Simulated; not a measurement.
# Sr8Bi4, a composed functional: a self-consistent calculation at fixed positions

Program: an electronic-structure code (development build), plane waves with its own PAW datasets. The cell is a slab in vacuum. It was generated, and needn't be a real material.

## Input

Lengths are in Å, energies in eV and positions fractional. Keys for the starting density, mixing and convergence are left out.

```yaml
crystal:
  lattice:
    - [11.070448, 0.0, 0.0]
    - [0.186043, -8.196168, 0.0]
    - [0.0, 0.0, 17.570614]
  atoms:
    - { symbol: Sr, position: [0.567752, 0.649006, 0.097713] }
    - { symbol: Sr, position: [0.925576, 0.167461, 0.085338] }
    - { symbol: Sr, position: [0.396348, 0.358064, 0.265424] }
    - { symbol: Sr, position: [0.109851, 0.834052, 0.260032] }
    - { symbol: Bi, position: [0.615208, 0.212183, 0.098939] }
    - { symbol: Bi, position: [0.899666, 0.719888, 0.091841] }
    - { symbol: Bi, position: [0.420543, 0.737683, 0.269148] }
    - { symbol: Bi, position: [0.090522, 0.284952, 0.26728] }
    - { symbol: Sr, position: [0.259038, 0.013478, 0.100779] }
    - { symbol: Sr, position: [0.180012, 0.516153, 0.094382] }
    - { symbol: Sr, position: [0.693254, 0.016972, 0.266599] }
    - { symbol: Sr, position: [0.819904, 0.470947, 0.270114] }
kpoints:
  mp_grid: { grid: [2, 3, 1], shift: [0.5, 0.5, 0.0] }
magnetization:
  spin_polarized: false
scf:
  occupations: { method: fermi_dirac, width: 0.0116 }
  lower_state_search: "off"
hamiltonian:
  pseudopotentials: { kind: paw }
  xc: { exchange: rpbe, correlation: lda }
basis:
  ecutwfc: 420
```

## Result

- Free energy: -78799.1739 eV per cell, -6566.5978 eV per atom (its zero depends on the PAW datasets)
- Energy extrapolated to zero smearing: -78799.1716 eV per cell
- Valence electrons: 140
- k-points at the start of the run: 3
- Spin: not polarised

Electrons near each atom are the smooth valence density's integral over a sphere (radii in Å: Sr 1.40, Bi 1.40). The spheres may overlap, only waves up to 11 Å⁻¹ are summed, and the values aren't ionic charges.

| Atom | Electrons |
|---|---|
| Sr 1 | 7.95 |
| Sr 2 | 7.96 |
| Sr 3 | 8.00 |
| Sr 4 | 7.96 |
| Bi 5 | 12.87 |
| Bi 6 | 12.86 |
| Bi 7 | 12.93 |
| Bi 8 | 12.91 |
| Sr 9 | 7.95 |
| Sr 10 | 7.97 |
| Sr 11 | 7.95 |
| Sr 12 | 7.96 |

Long-wave Fourier components of the smooth valence density, as its integral over the cell times exp(-iG·r), in electrons:

| h k l | d, Å | Re | Im |
|---|---|---|---|
| 0 0 1 | 17.571 | 49.2 | -106 |
| 1 0 0 | 11.068 | 4.02 | -0.73 |
| 1 0 1 | 9.365 | -0.40 | 6.59 |
| 1 0 -1 | 9.365 | 8.92 | 9.07 |
| 0 0 2 | 8.785 | -38.5 | -45.6 |
| 0 1 0 | 8.196 | -5.24 | -1.82 |
| 0 1 1 | 7.428 | -0.95 | 5.01 |
| 0 1 -1 | 7.428 | 2.29 | -4.86 |
| 1 0 2 | 6.881 | 11.8 | 8.96 |
| 1 0 -2 | 6.881 | -5.22 | 15.4 |
| 1 1 0 | 6.659 | 2.73 | -1.58 |
| 1 -1 0 | 6.516 | -4.34 | 6.58 |
| 1 1 1 | 6.227 | -4.10 | 6.17 |
| 1 1 -1 | 6.227 | 5.98 | 10.6 |

This state isn't known to be the ground state.
